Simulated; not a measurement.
# CuCrS2, r2SCAN: a self-consistent calculation at fixed positions

Program: an electronic-structure code (development build), plane waves with its own PAW datasets. The cell matches entry 9012112 of the Crystallography Open Database, at 0.992 times its volume per atom.

## Input

Lengths are in Å, energies in eV and positions fractional. Keys for the starting density, mixing and convergence are left out.

```yaml
crystal:
  lattice:
    - [1.731851, 2.999651, 0.0]
    - [-1.731851, 2.999651, 0.0]
    - [0.0, -1.999768, 6.189075]
  atoms:
    - { symbol: Cu, position: [0.1475, 0.1475, 0.4425] }
    - { symbol: Cr, position: [0.0, 0.0, 0.0] }
    - { symbol: S, position: [0.2661, 0.2661, 0.7983] }
    - { symbol: S, position: [0.7417, 0.7417, 0.2251] }
kpoints:
  mp_grid: { grid: [6, 6, 3], shift: [0.0, 0.0, 0.0] }
magnetization:
  spin_polarized: false
scf:
  occupations: { method: fermi_dirac }
  lower_state_search: "off"
hamiltonian:
  pseudopotentials: { kind: paw }
  xc: r2scan
basis:
  ecutwfc: 500
```

## Result

- Free energy: -11826.8493 eV per cell, -2956.7123 eV per atom (its zero depends on the PAW datasets)
- Energy extrapolated to zero smearing: -11826.7595 eV per cell
- Valence electrons: 45
- k-points at the start of the run: 34
- Spin: not polarised

Electrons near each atom are the smooth valence density's integral over a sphere (radii in Å: Cu 1.40, Cr 1.40, S 1.32). The spheres may overlap, only waves up to 11 Å⁻¹ are summed, and the values aren't ionic charges.

| Atom | Electrons |
|---|---|
| Cu 1 | 18.62 |
| Cr 2 | 13.51 |
| S 3 | 5.54 |
| S 4 | 5.55 |

Long-wave Fourier components of the smooth valence density, as its integral over the cell times exp(-iG·r), in electrons:

| h k l | d, Å | Re | Im |
|---|---|---|---|
| 0 0 1 | 6.189 | -1.78 | -6.37 |
| 0 0 2 | 3.095 | 15.7 | 10.5 |
| 0 1 0 | 2.961 | 17.6 | -11.6 |
| 1 1 -1 | 2.961 | 17.6 | 11.6 |
| 1 0 0 | 2.961 | 17.6 | -11.6 |
| 0 1 -1 | 2.854 | 0.35 | 13.4 |
| 1 1 0 | 2.854 | 0.35 | -13.4 |
| 1 0 -1 | 2.854 | 0.35 | 13.4 |
| 0 1 1 | 2.519 | 0.35 | 6.81 |
| 1 0 1 | 2.519 | 0.35 | 6.81 |
| 1 1 -2 | 2.519 | 0.35 | -6.81 |
| 0 1 -2 | 2.333 | 5.58 | -12.8 |
| 1 1 1 | 2.333 | 5.58 | 12.8 |
| 1 0 -2 | 2.333 | 5.58 | -12.8 |

This state isn't known to be the ground state.
